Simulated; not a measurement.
# In2O6B2, PBE: a self-consistent calculation at fixed positions

Program: an electronic-structure code (development build), plane waves with its own PAW datasets. The cell is strained, with displaced atoms. It was generated, and needn't be a real material.

## Input

Lengths are in Å, energies in eV and positions fractional. Keys for the starting density, mixing and convergence are left out.

```yaml
crystal:
  lattice:
    - [2.425169, 4.209372, -0.007247]
    - [-2.447401, 4.222208, -0.00609]
    - [-2.441224, 1.40346, 5.197654]
  atoms:
    - { symbol: In, position: [0.016824, 0.983937, 0.984244] }
    - { symbol: In, position: [0.510562, 0.996424, 0.50249] }
    - { symbol: O, position: [0.962408, 0.823206, 0.730587] }
    - { symbol: O, position: [0.262347, 0.208884, 0.733131] }
    - { symbol: O, position: [0.553793, 0.48764, 0.749903] }
    - { symbol: O, position: [0.030739, 0.203739, 0.258097] }
    - { symbol: O, position: [0.759213, 0.788749, 0.233526] }
    - { symbol: O, position: [0.461892, 0.479422, 0.249153] }
    - { symbol: B, position: [0.283431, 0.456368, 0.740692] }
    - { symbol: B, position: [0.747576, 0.479052, 0.256171] }
kpoints:
  mp_grid: { grid: [5, 5, 4], shift: [0.5, 0.0, 0.5] }
magnetization:
  spin_polarized: false
scf:
  occupations: { method: fermi_dirac }
  lower_state_search: "off"
hamiltonian:
  pseudopotentials: { kind: paw }
  xc: pbe
basis:
  ecutwfc: 420
```

## Result

- Free energy: -14916.1244 eV per cell, -1491.6124 eV per atom (its zero depends on the PAW datasets)
- Energy extrapolated to zero smearing: -14916.1244 eV per cell
- Valence electrons: 68
- k-points at the start of the run: 50
- Spin: not polarised

Electrons near each atom are the smooth valence density's integral over a sphere (radii in Å: In 1.40, O 0.95, B 1.15). The spheres may overlap, only waves up to 11 Å⁻¹ are summed, and the values aren't ionic charges.

| Atom | Electrons |
|---|---|
| In 1 | 11.62 |
| In 2 | 11.62 |
| O 3 | 5.75 |
| O 4 | 6.00 |
| O 5 | 5.86 |
| O 6 | 5.87 |
| O 7 | 5.78 |
| O 8 | 5.89 |
| B 9 | 4.87 |
| B 10 | 4.95 |

Long-wave Fourier components of the smooth valence density, as the integral over the cell of the density times exp(-iG·r), in electrons:

| h k l | d, Å | Re | Im |
|---|---|---|---|
| 0 0 1 | 5.199 | -1.19 | 1.07 |
| 0 1 1 | 4.080 | -0.08 | 3.44 |
| 1 1 0 | 4.073 | 1.61 | 1.45 |
| 1 0 0 | 4.062 | -0.26 | 0.46 |
| 0 1 0 | 3.719 | 10.6 | -0.84 |
| 1 0 -1 | 3.707 | 8.48 | -0.31 |
| 1 1 1 | 3.704 | 9.82 | 0.55 |
| 1 1 -1 | 2.867 | 20.2 | -1.37 |
| 0 1 2 | 2.865 | 20.9 | 3.07 |
| 1 0 1 | 2.858 | 20.1 | -0.54 |
| 0 0 2 | 2.600 | -12.9 | -1.26 |
| 0 1 -1 | 2.512 | -0.49 | -0.34 |
| 1 0 -2 | 2.509 | -0.13 | -1.77 |
| 1 1 2 | 2.504 | 0.17 | 2.43 |

This state isn't known to be the ground state.
